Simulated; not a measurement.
# C6Hf6O24, a composed functional: a self-consistent calculation at fixed positions

Program: an electronic-structure code (development build), plane waves with its own PAW datasets. The cell is a slab in vacuum. It was generated, and needn't be a real material.

## Input

Lengths are in Å, energies in eV and positions fractional. Keys for the starting density, mixing and convergence are left out.

```yaml
crystal:
  lattice:
    - [5.942682, 0.0, 0.0]
    - [1.696707, -4.279765, 0.0]
    - [0.0, 0.0, 29.36597243]
  atoms:
    - { symbol: C, position: [0.070448, 0.962215, 0.31291806] }
    - { symbol: C, position: [0.412796, 0.77297, 0.45745111] }
    - { symbol: C, position: [0.751226, 0.591653, 0.60296531] }
    - { symbol: C, position: [0.828007, 0.069709, 0.4207942] }
    - { symbol: C, position: [0.175062, 0.892925, 0.56747597] }
    - { symbol: C, position: [0.517359, 0.686249, 0.71054934] }
    - { symbol: Hf, position: [0.236672, 0.363376, 0.38500073] }
    - { symbol: Hf, position: [0.595239, 0.170944, 0.52834903] }
    - { symbol: Hf, position: [0.933372, 0.994831, 0.67507032] }
    - { symbol: Hf, position: [0.655895, 0.659722, 0.34824674] }
    - { symbol: Hf, position: [0.000761, 0.476114, 0.49380131] }
    - { symbol: Hf, position: [0.337294, 0.288505, 0.63955692] }
    - { symbol: O, position: [0.987732, 0.261566, 0.34915313] }
    - { symbol: O, position: [0.341185, 0.082468, 0.49575241] }
    - { symbol: O, position: [0.681919, 0.886524, 0.64156559] }
    - { symbol: O, position: [0.431368, 0.097635, 0.32743322] }
    - { symbol: O, position: [0.789094, 0.913719, 0.47232883] }
    - { symbol: O, position: [0.118231, 0.727738, 0.61690141] }
    - { symbol: O, position: [0.871755, 0.78293, 0.29991756] }
    - { symbol: O, position: [0.223957, 0.601201, 0.44497555] }
    - { symbol: O, position: [0.559721, 0.411665, 0.59028183] }
    - { symbol: O, position: [0.606832, 0.367712, 0.39397874] }
    - { symbol: O, position: [0.941876, 0.164496, 0.54166398] }
    - { symbol: O, position: [0.283521, 0.982672, 0.68488083] }
    - { symbol: O, position: [0.904709, 0.767787, 0.38355566] }
    - { symbol: O, position: [0.249922, 0.580721, 0.52988088] }
    - { symbol: O, position: [0.586323, 0.395386, 0.67304618] }
    - { symbol: O, position: [0.453271, 0.934158, 0.40662098] }
    - { symbol: O, position: [0.795878, 0.74343, 0.55337577] }
    - { symbol: O, position: [0.150648, 0.557153, 0.6956742] }
    - { symbol: O, position: [0.684472, 0.424914, 0.28945066] }
    - { symbol: O, position: [0.011683, 0.257058, 0.43473546] }
    - { symbol: O, position: [0.36548, 0.055272, 0.58091721] }
    - { symbol: O, position: [0.304871, 0.676246, 0.33813208] }
    - { symbol: O, position: [0.650955, 0.469347, 0.48361191] }
    - { symbol: O, position: [0.987494, 0.30141, 0.62955138] }
kpoints:
  mp_grid: { grid: [3, 4, 1], shift: [0.0, 0.5, 0.0] }
magnetization:
  spin_polarized: false
scf:
  occupations: { method: fermi_dirac }
  lower_state_search: "off"
hamiltonian:
  pseudopotentials: { kind: paw }
  xc: { exchange: rpbe, correlation: lyp }
efield:
  axis: 3
  dipole_correction: true
  amplitude: 0.069
basis:
  ecutwfc: 420
```

## Result

- Free energy: -109503.3240 eV per cell, -3041.7590 eV per atom (its zero depends on the PAW datasets)
- Energy extrapolated to zero smearing: -109503.1544 eV per cell
- Valence electrons: 324
- k-points at the start of the run: 6
- Spin: not polarised

Electrons near each atom are the smooth valence density's integral over a sphere (radii in Å: C 1.06, Hf 1.40, O 0.95). The spheres may overlap, only waves up to 11 Å⁻¹ are summed, and the values aren't ionic charges.

| Atom | Electrons |
|---|---|
| C 1 | 3.27 |
| C 2 | 3.39 |
| C 3 | 3.43 |
| C 4 | 3.42 |
| C 5 | 3.49 |
| C 6 | 3.18 |
| Hf 7 | 24.59 |
| Hf 8 | 24.76 |
| Hf 9 | 24.40 |
| Hf 10 | 24.83 |
| Hf 11 | 24.64 |
| Hf 12 | 24.79 |
| O 13 | 5.74 |
| O 14 | 5.77 |
| O 15 | 5.74 |
| O 16 | 5.56 |
| O 17 | 5.76 |
| O 18 | 5.72 |
| O 19 | 5.44 |
| O 20 | 5.77 |
| O 21 | 5.73 |
| O 22 | 5.74 |
| O 23 | 5.76 |
| O 24 | 5.75 |
| O 25 | 5.75 |
| O 26 | 5.73 |
| O 27 | 5.77 |
| O 28 | 5.72 |
| O 29 | 5.74 |
| O 30 | 5.68 |
| O 31 | 5.36 |
| O 32 | 5.78 |
| O 33 | 5.78 |
| O 34 | 5.68 |
| O 35 | 5.76 |
| O 36 | 5.75 |

Long-wave Fourier components of the smooth valence density, as its integral over the cell times exp(-iG·r), in electrons:

| h k l | d, Å | Re | Im |
|---|---|---|---|
| 0 0 1 | 29.366 | -233 | 5.77 |
| 0 0 2 | 14.683 | 47.5 | -2.73 |
| 0 0 3 | 9.789 | 70.1 | -6.04 |
| 0 0 4 | 7.341 | -50.3 | 7.65 |
| 0 0 5 | 5.873 | -35.9 | 6.02 |
| 1 0 0 | 5.524 | 1.10 | -0.41 |
| 1 0 1 | 5.429 | 13.0 | 10.7 |
| 1 0 -1 | 5.429 | -13.7 | -8.04 |
| 1 0 2 | 5.170 | -5.76 | -3.63 |
| 1 0 -2 | 5.170 | 7.09 | 5.70 |
| 0 0 6 | 4.894 | 83.2 | -26.9 |
| 1 0 3 | 4.811 | -20.5 | -26.0 |
| 1 0 -3 | 4.811 | 8.00 | 0.93 |
| 1 0 4 | 4.414 | 40.8 | 56.0 |

This state isn't known to be the ground state.
